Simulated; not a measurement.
# S2ErK, BLYP with spin-orbit coupling: a self-consistent calculation at fixed positions

Program: an electronic-structure code (development build), plane waves with its own PAW datasets. The cell is a crystal's, with a point defect. It was generated, and needn't be a real material.

## Input

Lengths are in Å, energies in eV and positions fractional. Keys for the starting density, mixing and convergence are left out.

```yaml
crystal:
  lattice:
    - [1.973146, 3.381757, 0.008383]
    - [-2.03458, 3.417226, -0.019132]
    - [0.072176, -2.277988, 7.425486]
  atoms:
    - { symbol: S, position: [0.53104, 0.3861, 0.513567] }
    - { symbol: Er, position: [0.23184, 0.293792, 0.706912], spin: 3, spin_axis: [0.50396, 0.86373, 0.00214] }
    - { symbol: S, position: [0.803582, 0.722489, 0.326616] }
    - { symbol: K, position: [0.970727, 0.977674, 0.04832] }
kpoints:
  mp_grid: { grid: [5, 5, 3], shift: [0.0, 0.5, 0.0] }
magnetization:
  noncollinear: true
  spin_orbit: true
scf:
  occupations: { method: fermi_dirac }
hamiltonian:
  pseudopotentials: { kind: paw_fr }
  xc: blyp
basis:
  ecutwfc: 420
```

## Result

- Free energy: -15480.8419 eV per cell, -3870.2105 eV per atom (its zero depends on the PAW datasets)
- Energy extrapolated to zero smearing: -15480.7349 eV per cell
- Valence electrons: 43
- k-points at the start of the run: 75
- Spin: spinor wavefunctions
- Total spin moment of the cell: about (2.0, 1.2, -0.9) μB

Electrons near each atom are the smooth valence density's integral over a sphere (radii in Å: S 1.32, Er 1.40, K 1.40). The spheres may overlap, only waves up to 11 Å⁻¹ are summed, and the values aren't ionic charges. The spin moments are the program's own, under a smooth weight round each atom that overlaps its neighbours', so an atom can show some of a neighbour's spin and they needn't add up to the total.

| Atom | Electrons | Spin moment (x, y, z), μB |
|---|---|---|
| S 1 | 5.45 | 0.03, 0.02, -0.01 |
| Er 2 | 20.14 | 1.78, 1.05, -0.78 |
| S 3 | 5.19 | 0.05, 0.03, -0.02 |
| K 4 | 7.93 | 0.00, 0.00, 0.00 |

Long-wave Fourier components of the smooth valence density, as its integral over the cell times exp(-iG·r), in electrons:

| h k l | d, Å | Re | Im |
|---|---|---|---|
| 0 0 1 | 7.421 | -5.63 | 12.7 |
| 0 0 2 | 3.711 | -7.93 | -9.68 |
| 0 1 0 | 3.430 | -1.76 | -13.2 |
| 1 0 0 | 3.391 | 5.15 | -10.8 |
| 1 1 -1 | 3.362 | 9.33 | 12.4 |
| 0 1 -1 | 3.334 | -8.63 | 10.9 |
| 1 0 -1 | 3.264 | -10.3 | 4.28 |
| 1 1 0 | 3.248 | -10.2 | 6.03 |
| 0 1 1 | 2.933 | 23.9 | -0.10 |
| 1 0 1 | 2.931 | 22.4 | 2.19 |
| 1 1 -2 | 2.905 | 17.3 | -1.81 |
| 0 1 -2 | 2.760 | 14.2 | 9.76 |
| 1 0 -2 | 2.702 | 7.88 | 13.8 |
| 1 1 1 | 2.698 | 5.31 | -12.5 |

This state isn't known to be the ground state. An open f shell has many self-consistent states, and a run often ends in a higher one.
